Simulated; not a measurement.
# Fe2Ga2O6N6, a composed functional: a self-consistent calculation at fixed positions

Program: an electronic-structure code (development build), plane waves with its own PAW datasets. The cell is a known structure type with other elements put in, at an estimated volume. It was generated, and needn't be a real material.

## Input

Lengths are in Å, energies in eV and positions fractional. Keys for the starting density, mixing and convergence are left out.

```yaml
crystal:
  lattice:
    - [6.858698, 0.0, 0.0]
    - [-3.429349, 5.939808, 0.0]
    - [0.0, 0.0, 5.777966]
  atoms:
    - { symbol: Fe, position: [0.6667, 0.3333, 0.28987] }
    - { symbol: Fe, position: [0.3334, 0.6667, 0.78987] }
    - { symbol: Ga, position: [0.6667, 0.3333, 0.6626] }
    - { symbol: Ga, position: [0.3334, 0.6667, 0.1626] }
    - { symbol: O, position: [0.8637, 0.7274, 0.0581] }
    - { symbol: O, position: [0.1363, 0.8637, 0.5581] }
    - { symbol: O, position: [0.2726, 0.1363, 0.0581] }
    - { symbol: O, position: [0.1363, 0.2726, 0.5581] }
    - { symbol: O, position: [0.8637, 0.1363, 0.0581] }
    - { symbol: O, position: [0.7274, 0.8637, 0.5581] }
    - { symbol: "N", position: [0.7935, 0.5869, 0.1828] }
    - { symbol: "N", position: [0.2066, 0.7935, 0.6828] }
    - { symbol: "N", position: [0.4131, 0.2066, 0.1828] }
    - { symbol: "N", position: [0.2065, 0.4131, 0.6828] }
    - { symbol: "N", position: [0.7934, 0.2065, 0.1828] }
    - { symbol: "N", position: [0.5869, 0.7934, 0.6828] }
kpoints:
  mp_grid: { grid: [3, 3, 3], shift: [0.0, 0.0, 0.0] }
magnetization:
  spin_polarized: false
scf:
  occupations: { method: fermi_dirac }
  lower_state_search: "off"
hamiltonian:
  pseudopotentials: { kind: paw }
  xc: { exchange: b88, correlation: lyp }
total_charge: 1
basis:
  ecutwfc: 420
```

## Result

- Free energy: -22279.2056 eV per cell, -1392.4504 eV per atom (its zero depends on the PAW datasets)
- Energy extrapolated to zero smearing: -22279.0852 eV per cell
- Valence electrons: 123
- k-points at the start of the run: 14
- Spin: not polarised

Electrons near each atom are the smooth valence density's integral over a sphere (radii in Å: Fe 1.40, Ga 1.40, O 0.95, N 1.02). The spheres may overlap, only waves up to 11 Å⁻¹ are summed, and the values aren't ionic charges.

| Atom | Electrons |
|---|---|
| Fe 1 | 18.49 |
| Fe 2 | 18.49 |
| Ga 3 | 11.83 |
| Ga 4 | 11.83 |
| O 5 | 6.19 |
| O 6 | 6.19 |
| O 7 | 6.19 |
| O 8 | 6.19 |
| O 9 | 6.19 |
| O 10 | 6.19 |
| N 11 | 6.15 |
| N 12 | 6.15 |
| N 13 | 6.15 |
| N 14 | 6.15 |
| N 15 | 6.15 |
| N 16 | 6.15 |

Long-wave Fourier components of the smooth valence density, as its integral over the cell times exp(-iG·r), in electrons:

| h k l | d, Å | Re | Im |
|---|---|---|---|
| 0 1 0 | 5.940 | -15.9 | 0.00 |
| 1 0 0 | 5.940 | -15.9 | 0.01 |
| 1 -1 0 | 5.940 | -15.9 | 0.01 |
| 0 1 1 | 4.142 | -18.8 | 5.80 |
| 0 1 -1 | 4.142 | 18.8 | 5.80 |
| 1 0 1 | 4.142 | 18.8 | -5.80 |
| 1 0 -1 | 4.142 | -18.8 | -5.80 |
| 1 -1 1 | 4.142 | -18.8 | 5.80 |
| 1 -1 -1 | 4.142 | 18.8 | 5.80 |
| 1 1 0 | 3.429 | 34.8 | -0.01 |
| 1 -2 0 | 3.429 | 34.8 | -0.01 |
| 2 -1 0 | 3.429 | 34.8 | -0.03 |
| 0 2 0 | 2.970 | -38.9 | 0.00 |
| 2 0 0 | 2.970 | -38.9 | 0.01 |

This state isn't known to be the ground state.
